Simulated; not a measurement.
# F6SeH2, PBE: a self-consistent calculation at fixed positions

Program: an electronic-structure code (development build), plane waves with its own PAW datasets. The cell is a known structure type with other elements put in, then strained and with its atoms displaced. It was generated, and needn't be a real material.

## Input

Lengths are in Å, energies in eV and positions fractional. Keys for the starting density, mixing and convergence are left out.

```yaml
crystal:
  lattice:
    - [4.924899, 0.072179, 0.017562]
    - [-0.964242, 4.763111, 0.000689]
    - [-0.057677, -0.999504, 4.912795]
  atoms:
    - { symbol: F, position: [0.088369, 0.765696, 0.688628] }
    - { symbol: F, position: [0.913181, 0.235577, 0.326649] }
    - { symbol: F, position: [0.295497, 0.95699, 0.193079] }
    - { symbol: F, position: [0.681405, 0.037307, 0.797367] }
    - { symbol: Se, position: [0.01185, 0.9951, 0.003154] }
    - { symbol: H, position: [0.532229, 0.432289, 0.564071] }
    - { symbol: H, position: [0.456909, 0.567413, 0.440002] }
    - { symbol: F, position: [0.233233, 0.320119, 0.908862] }
    - { symbol: F, position: [0.775952, 0.675213, 0.096292] }
kpoints:
  mp_grid: { grid: [4, 4, 4], shift: [0.0, 0.5, 0.0] }
magnetization:
  spin_polarized: false
scf:
  occupations: { method: fermi_dirac, width: 0.0292 }
  lower_state_search: "off"
hamiltonian:
  pseudopotentials: { kind: paw }
  xc: pbe
basis:
  ecutwfc: 420
```

## Result

- Free energy: -10342.8299 eV per cell, -1149.2033 eV per atom (its zero depends on the PAW datasets)
- Energy extrapolated to zero smearing: -10342.8299 eV per cell
- Valence electrons: 60
- k-points at the start of the run: 32
- Spin: not polarised

Electrons near each atom are the smooth valence density's integral over a sphere (radii in Å: F 0.96, Se 1.40, H 0.66). The spheres may overlap, only waves up to 11 Å⁻¹ are summed, and the values aren't ionic charges.

| Atom | Electrons |
|---|---|
| F 1 | 6.61 |
| F 2 | 6.57 |
| F 3 | 6.68 |
| F 4 | 6.56 |
| Se 5 | 16.17 |
| H 6 | 0.53 |
| H 7 | 0.54 |
| F 8 | 6.59 |
| F 9 | 6.58 |

Long-wave Fourier components of the smooth valence density, as its integral over the cell times exp(-iG·r), in electrons:

| h k l | d, Å | Re | Im |
|---|---|---|---|
| 0 0 1 | 4.914 | 20.8 | 0.00 |
| 1 0 0 | 4.836 | 19.4 | -1.35 |
| 0 1 0 | 4.682 | 19.1 | 0.49 |
| 0 1 -1 | 3.785 | 13.7 | 0.70 |
| 1 -1 0 | 3.736 | 10.7 | -1.91 |
| 1 0 -1 | 3.533 | 6.91 | -0.49 |
| 1 0 1 | 3.367 | 9.66 | -2.60 |
| 1 -1 1 | 3.165 | 14.5 | -3.07 |
| 0 1 1 | 3.097 | 8.91 | 0.95 |
| 1 1 0 | 3.084 | 6.77 | -0.41 |
| 1 1 -1 | 2.825 | 16.9 | 0.47 |
| 1 -1 -1 | 2.815 | 18.8 | -1.35 |
| 0 0 2 | 2.457 | -0.11 | -0.35 |
| 1 1 1 | 2.441 | -19.3 | -0.91 |

This state isn't known to be the ground state.
